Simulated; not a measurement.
# B2ScAg2, a composed functional: a self-consistent calculation at fixed positions

Program: an electronic-structure code (development build), plane waves with its own PAW datasets. The cell is a known structure type with other elements put in, at an estimated volume. It was generated, and needn't be a real material.

## Input

Lengths are in Å, energies in eV and positions fractional. Keys for the starting density, mixing and convergence are left out.

```yaml
crystal:
  lattice:
    - [0.0, 3.756043, 0.0]
    - [3.756043, 0.0, 0.0]
    - [1.878021, 1.878021, -4.705003]
  atoms:
    - { symbol: B, position: [0.378, 0.378, 0.244] }
    - { symbol: B, position: [0.622, 0.622, 0.756] }
    - { symbol: Sc, position: [0.0, 0.0, 0.0] }
    - { symbol: Ag, position: [0.75, 0.25, 0.5] }
    - { symbol: Ag, position: [0.25, 0.75, 0.5] }
kpoints:
  mp_grid: { grid: [5, 5, 4], shift: [0.0, 0.0, 0.0] }
magnetization:
  spin_polarized: false
scf:
  occupations: { method: methfessel_paxton, width: 0.0438 }
  lower_state_search: "off"
hamiltonian:
  pseudopotentials: { kind: paw }
  xc: { exchange: r2scan, correlation: pbe }
basis:
  ecutwfc: 500
```

## Result

- Free energy: -17658.6659 eV per cell, -3531.7332 eV per atom (its zero depends on the PAW datasets)
- Energy extrapolated to zero smearing: -17658.6655 eV per cell
- Valence electrons: 55
- k-points at the start of the run: 33
- Spin: not polarised

Electrons near each atom are the smooth valence density's integral over a sphere (radii in Å: B 1.15, Sc 1.40, Ag 1.40). The spheres may overlap, only waves up to 11 Å⁻¹ are summed, and the values aren't ionic charges.

| Atom | Electrons |
|---|---|
| B 1 | 2.73 |
| B 2 | 2.73 |
| Sc 3 | 9.39 |
| Ag 4 | 18.69 |
| Ag 5 | 18.69 |

Long-wave Fourier components of the smooth valence density, as its integral over the cell times exp(-iG·r), in electrons:

| h k l | d, Å | Re | Im |
|---|---|---|---|
| 0 0 1 | 4.705 | -23.1 | 0.00 |
| 0 1 0 | 3.488 | 4.59 | 0.00 |
| 0 1 1 | 3.488 | 4.59 | 0.00 |
| 1 0 0 | 3.488 | 4.59 | 0.00 |
| 1 0 1 | 3.488 | 4.59 | 0.00 |
| 1 1 1 | 2.656 | -15.2 | 0.00 |
| 1 -1 0 | 2.656 | -15.2 | 0.00 |
| 0 1 2 | 2.408 | 6.19 | 0.00 |
| 0 1 -1 | 2.408 | 6.20 | 0.00 |
| 1 0 2 | 2.408 | 6.19 | 0.00 |
| 1 0 -1 | 2.408 | 6.20 | 0.00 |
| 0 0 2 | 2.353 | 23.5 | 0.00 |
| 1 1 0 | 2.313 | 24.8 | 0.00 |
| 1 1 2 | 2.313 | 24.8 | 0.00 |

This state isn't known to be the ground state.
